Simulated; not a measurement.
# Al2As2Si, r2SCAN: a self-consistent calculation at fixed positions

Program: an electronic-structure code (development build), plane waves with its own PAW datasets. The cell is a crystal's, with a point defect. It was generated, and needn't be a real material.

## Input

Lengths are in Å, energies in eV and positions fractional. Keys for the starting density, mixing and convergence are left out.

```yaml
crystal:
  lattice:
    - [-2.943484, -0.00147, 2.944302]
    - [2.927436, 0.003029, 2.928255]
    - [0.0045, 5.869151, 0.001559]
  atoms:
    - { symbol: Al, position: [0.010459, 0.999066, 0.99903] }
    - { symbol: Al, position: [0.49936, 0.518682, 0.495516] }
    - { symbol: As, position: [0.006926, 0.493727, 0.244837] }
    - { symbol: As, position: [0.484886, 0.979864, 0.739468] }
    - { symbol: Si, position: [0.115239, 0.504595, 0.797674] }
kpoints:
  mp_grid: { grid: [4, 4, 3], shift: [0.5, 0.5, 0.5] }
magnetization:
  spin_polarized: false
scf:
  occupations: { method: fermi_dirac, width: 0.0901 }
  lower_state_search: "off"
hamiltonian:
  pseudopotentials: { kind: paw }
  xc: r2scan
basis:
  ecutwfc: 500
```

## Result

- Free energy: -11447.7884 eV per cell, -2289.5577 eV per atom (its zero depends on the PAW datasets)
- Energy extrapolated to zero smearing: -11447.7613 eV per cell
- Valence electrons: 40
- k-points at the start of the run: 24
- Spin: not polarised

Electrons near each atom are the smooth valence density's integral over a sphere (radii in Å: Al 1.40, As 1.40, Si 1.40). The spheres may overlap, only waves up to 11 Å⁻¹ are summed, and the values aren't ionic charges.

| Atom | Electrons |
|---|---|
| Al 1 | 2.35 |
| Al 2 | 2.25 |
| As 3 | 14.24 |
| As 4 | 14.29 |
| Si 5 | 3.54 |

Long-wave Fourier components of the smooth valence density, as its integral over the cell times exp(-iG·r), in electrons:

| h k l | d, Å | Re | Im |
|---|---|---|---|
| 0 0 1 | 5.869 | 0.39 | 2.78 |
| 1 0 0 | 4.163 | 1.70 | -3.14 |
| 0 1 0 | 4.141 | -2.21 | 1.25 |
| 1 0 -1 | 3.397 | 1.39 | 20.3 |
| 1 0 1 | 3.395 | 4.34 | -20.8 |
| 0 1 1 | 3.386 | -1.85 | 20.1 |
| 0 1 -1 | 3.381 | 1.83 | -20.4 |
| 1 1 0 | 2.936 | -19.5 | -1.52 |
| 1 -1 0 | 2.935 | -19.7 | 1.83 |
| 0 0 2 | 2.935 | -19.8 | -1.33 |
| 1 -1 -1 | 2.627 | 0.10 | 0.46 |
| 1 1 1 | 2.627 | 1.78 | 0.03 |
| 1 1 -1 | 2.625 | -1.47 | 0.41 |
| 1 -1 1 | 2.624 | 0.21 | -0.46 |

This state isn't known to be the ground state.
